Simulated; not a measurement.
# AuCs2Hg6, a composed functional: a self-consistent calculation at fixed positions

Program: an electronic-structure code (development build), plane waves with its own PAW datasets. The cell is a known structure type with other elements put in, then strained and with its atoms displaced. It was generated, and needn't be a real material.

## Input

Lengths are in Å, energies in eV and positions fractional. Keys for the starting density, mixing and convergence are left out.

```yaml
crystal:
  lattice:
    - [-3.902896, 3.782836, 4.199998]
    - [3.873126, -3.737451, 4.126902]
    - [4.173891, 4.008446, -4.155857]
  atoms:
    - { symbol: Au, position: [0.013353, 0.99851, 0.010524] }
    - { symbol: Cs, position: [0.773589, 0.29279, 0.521521] }
    - { symbol: Cs, position: [0.248578, 0.745395, 0.4769] }
    - { symbol: Hg, position: [0.786675, 0.767994, 0.548177] }
    - { symbol: Hg, position: [0.787513, 0.194082, 0.994723] }
    - { symbol: Hg, position: [0.197633, 0.219672, 0.417545] }
    - { symbol: Hg, position: [0.197651, 0.80367, 0.982806] }
    - { symbol: Hg, position: [0.679687, 0.660686, 0.033467] }
    - { symbol: Hg, position: [0.317304, 0.311388, 0.983845] }
kpoints:
  mp_grid: { grid: [3, 3, 3], shift: [0.5, 0.0, 0.0] }
magnetization:
  spin_polarized: false
scf:
  occupations: { method: methfessel_paxton, width: 0.0222 }
  lower_state_search: "off"
hamiltonian:
  pseudopotentials: { kind: paw }
  xc:
    exchange: { pbe: { weight: 1.0, kappa: 0.976, mu: 0.1483 } }
    correlation: lyp
basis:
  ecutwfc: 420
```

## Result

- Free energy: -106305.7845 eV per cell, -11811.7538 eV per atom (its zero depends on the PAW datasets)
- Energy extrapolated to zero smearing: -106305.7844 eV per cell
- Valence electrons: 157
- k-points at the start of the run: 14
- Spin: not polarised

Electrons near each atom are the smooth valence density's integral over a sphere (radii in Å: Au 1.40, Cs 1.40, Hg 1.40). The spheres may overlap, only waves up to 11 Å⁻¹ are summed, and the values aren't ionic charges.

| Atom | Electrons |
|---|---|
| Au 1 | 19.07 |
| Cs 2 | 6.72 |
| Cs 3 | 6.72 |
| Hg 4 | 18.65 |
| Hg 5 | 18.84 |
| Hg 6 | 18.78 |
| Hg 7 | 19.27 |
| Hg 8 | 18.55 |
| Hg 9 | 18.60 |

Long-wave Fourier components of the smooth valence density, as its integral over the cell times exp(-iG·r), in electrons:

| h k l | d, Å | Re | Im |
|---|---|---|---|
| 1 0 -1 | 5.803 | 10.9 | -2.03 |
| 0 0 1 | 5.789 | 41.2 | -3.98 |
| 0 1 0 | 5.759 | 15.7 | -0.70 |
| 1 0 0 | 5.716 | 22.0 | -0.66 |
| 0 1 -1 | 5.651 | 17.9 | -3.07 |
| 1 -1 0 | 5.406 | 44.4 | -5.52 |
| 1 1 -1 | 4.163 | 51.9 | -1.63 |
| 1 -1 -1 | 4.016 | -0.64 | 2.91 |
| 1 -1 1 | 3.889 | 3.00 | -11.2 |
| 1 1 0 | 3.385 | 5.55 | -4.65 |
| 1 1 -2 | 3.375 | 12.6 | -1.84 |
| 1 0 -2 | 3.362 | -15.2 | 0.37 |
| 0 1 1 | 3.358 | 0.30 | -2.73 |
| 2 0 -1 | 3.320 | 9.05 | -4.11 |

This state isn't known to be the ground state.
